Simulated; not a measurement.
# Ru3B2Th, PBE +U: a self-consistent calculation at fixed positions

Program: an electronic-structure code (development build), plane waves with its own PAW datasets. The cell is disordered. It was generated, and needn't be a real material.

## Input

Lengths are in Å, energies in eV and positions fractional. Keys for the starting density, mixing and convergence are left out.

```yaml
crystal:
  lattice:
    - [4.151094, 0.513576, -0.997936]
    - [0.127113, 5.003867, 0.354989]
    - [0.627464, -0.726189, 4.274645]
  atoms:
    - { symbol: Ru, position: [0.728597, 0.331897, 0.839732] }
    - { symbol: Ru, position: [0.360337, 0.542475, 0.227801] }
    - { symbol: Ru, position: [0.110608, 0.127487, 0.257989] }
    - { symbol: B, position: [0.460987, 0.022912, 0.631806] }
    - { symbol: B, position: [0.793716, 0.678739, 0.172655] }
    - { symbol: Th, position: [0.008656, 0.7846, 0.709914] }
kpoints:
  mp_grid: { grid: [4, 4, 4], shift: [0.0, 0.5, 0.5] }
magnetization:
  spin_polarized: false
scf:
  occupations: { method: fermi_dirac }
  lower_state_search: "off"
hamiltonian:
  pseudopotentials: { kind: paw }
  xc: pbe
  hubbard:
    projectors: all-electron-ortho-atomic
    sites: [{ species: Ru, l: d, u_eff: 2.04 }]
basis:
  ecutwfc: 420
```

## Result

- Free energy: -31170.6387 eV per cell, -5195.1065 eV per atom (its zero depends on the PAW datasets)
- Energy extrapolated to zero smearing: -31170.5362 eV per cell
- Valence electrons: 66
- k-points at the start of the run: 32
- Spin: not polarised

Electrons near each atom are the smooth valence density's integral over a sphere (radii in Å: Ru 1.40, B 1.15, Th 1.40). The spheres may overlap, only waves up to 11 Å⁻¹ are summed, and the values aren't ionic charges.

| Atom | Electrons |
|---|---|
| Ru 1 | 15.41 |
| Ru 2 | 15.37 |
| Ru 3 | 15.28 |
| B 4 | 2.77 |
| B 5 | 2.89 |
| Th 6 | 9.00 |

Eigenvalues of the Hubbard occupation matrices (for one spin):

- Ru 1 4d: 0.65 0.71 0.73 0.78 0.79
- Ru 2 4d: 0.66 0.68 0.71 0.77 0.81
- Ru 3 4d: 0.65 0.66 0.72 0.79 0.80

Long-wave Fourier components of the smooth valence density, as its integral over the cell times exp(-iG·r), in electrons:

| h k l | d, Å | Re | Im |
|---|---|---|---|
| 0 1 0 | 4.961 | -7.04 | -8.17 |
| 0 0 1 | 4.341 | 5.63 | -7.91 |
| 1 0 0 | 4.245 | 5.14 | -4.02 |
| 1 1 0 | 3.432 | 17.8 | -4.22 |
| 0 1 -1 | 3.405 | -6.21 | -5.68 |
| 1 0 -1 | 3.195 | 19.2 | 5.34 |
| 0 1 1 | 3.145 | -5.71 | -3.31 |
| 1 -1 0 | 3.052 | 6.41 | -1.37 |
| 1 0 1 | 2.897 | -21.2 | 5.10 |
| 1 1 -1 | 2.888 | 10.2 | -1.59 |
| 1 1 1 | 2.532 | 1.53 | -1.14 |
| 1 -1 -1 | 2.522 | -16.9 | 16.5 |
| 0 2 0 | 2.481 | 0.60 | -5.23 |
| 1 -1 1 | 2.473 | 11.3 | -18.2 |

This state isn't known to be the ground state.
